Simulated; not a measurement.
# Ni2Ti2O6Pr2Fe4, PBE: a self-consistent calculation at fixed positions

Program: an electronic-structure code (development build), plane waves with its own PAW datasets. The cell is a stack of two films. It was generated, and needn't be a real material.

## Input

Lengths are in Å, energies in eV and positions fractional. Keys for the starting density, mixing and convergence are left out.

```yaml
crystal:
  lattice:
    - [5.400218, 0.017589, 0.045769]
    - [-2.684098, 4.9068, -0.01342]
    - [0.08107, 0.018418, 9.558867]
  atoms:
    - { symbol: Ni, position: [0.198268, 0.710624, 0.422021] }
    - { symbol: Ni, position: [0.277997, 0.836249, 0.101475] }
    - { symbol: Ti, position: [0.936129, 0.198112, 0.324283] }
    - { symbol: Ti, position: [0.539137, 0.436396, 0.200345] }
    - { symbol: O, position: [0.538844, 0.653983, 0.069637] }
    - { symbol: O, position: [0.361767, 0.457035, 0.352] }
    - { symbol: O, position: [0.935998, 0.539882, 0.236644] }
    - { symbol: O, position: [0.604302, 0.186145, 0.019699] }
    - { symbol: O, position: [0.076051, 0.112989, 0.156396] }
    - { symbol: O, position: [0.514064, 0.028213, 0.28788] }
    - { symbol: Pr, position: [0.330908, 0.101218, 0.579196] }
    - { symbol: Pr, position: [0.997623, 0.46576, 0.679499] }
    - { symbol: Fe, position: [0.977884, 0.934699, 0.855452] }
    - { symbol: Fe, position: [0.547331, 0.477488, 0.869274] }
    - { symbol: Fe, position: [0.490256, 0.960216, 0.861271] }
    - { symbol: Fe, position: [0.673309, 0.804498, 0.612615] }
kpoints:
  mp_grid: { grid: [4, 4, 2], shift: [0.0, 0.0, 0.5] }
magnetization:
  spin_polarized: false
scf:
  occupations: { method: fermi_dirac }
  lower_state_search: "off"
hamiltonian:
  pseudopotentials: { kind: paw }
  xc: pbe
basis:
  ecutwfc: 420
```

## Result

- Free energy: -51869.5670 eV per cell, -3241.8479 eV per atom (its zero depends on the PAW datasets)
- Energy extrapolated to zero smearing: -51868.9177 eV per cell
- Valence electrons: 186
- k-points at the start of the run: 16
- Spin: not polarised

Electrons near each atom are the smooth valence density's integral over a sphere (radii in Å: Ni 1.38, Ti 1.40, O 0.95, Pr 1.40, Fe 1.40). The spheres may overlap, only waves up to 11 Å⁻¹ are summed, and the values aren't ionic charges.

| Atom | Electrons |
|---|---|
| Ni 1 | 17.64 |
| Ni 2 | 17.35 |
| Ti 3 | 11.18 |
| Ti 4 | 12.10 |
| O 5 | 5.67 |
| O 6 | 5.74 |
| O 7 | 5.63 |
| O 8 | 5.53 |
| O 9 | 5.54 |
| O 10 | 5.58 |
| Pr 11 | 10.54 |
| Pr 12 | 10.45 |
| Fe 13 | 15.21 |
| Fe 14 | 15.29 |
| Fe 15 | 15.67 |
| Fe 16 | 15.21 |

Long-wave Fourier components of the smooth valence density, as its integral over the cell times exp(-iG·r), in electrons:

| h k l | d, Å | Re | Im |
|---|---|---|---|
| 0 0 1 | 9.558 | 9.75 | -2.06 |
| 0 1 0 | 4.915 | 12.3 | 24.2 |
| 0 0 2 | 4.779 | -10.4 | 8.82 |
| 1 0 0 | 4.746 | -21.7 | -14.4 |
| 1 -1 0 | 4.720 | -10.5 | -5.61 |
| 0 1 1 | 4.378 | 1.61 | 11.0 |
| 0 1 -1 | 4.365 | 18.0 | -14.8 |
| 1 0 1 | 4.279 | -40.3 | 0.07 |
| 1 -1 1 | 4.254 | 9.16 | 3.03 |
| 1 0 -1 | 4.223 | 0.82 | 11.5 |
| 1 -1 -1 | 4.210 | 6.98 | -33.1 |
| 0 1 2 | 3.433 | 14.9 | 16.7 |
| 0 1 -2 | 3.420 | 2.33 | 16.9 |
| 1 0 2 | 3.396 | -9.02 | -11.6 |

This state isn't known to be the ground state.
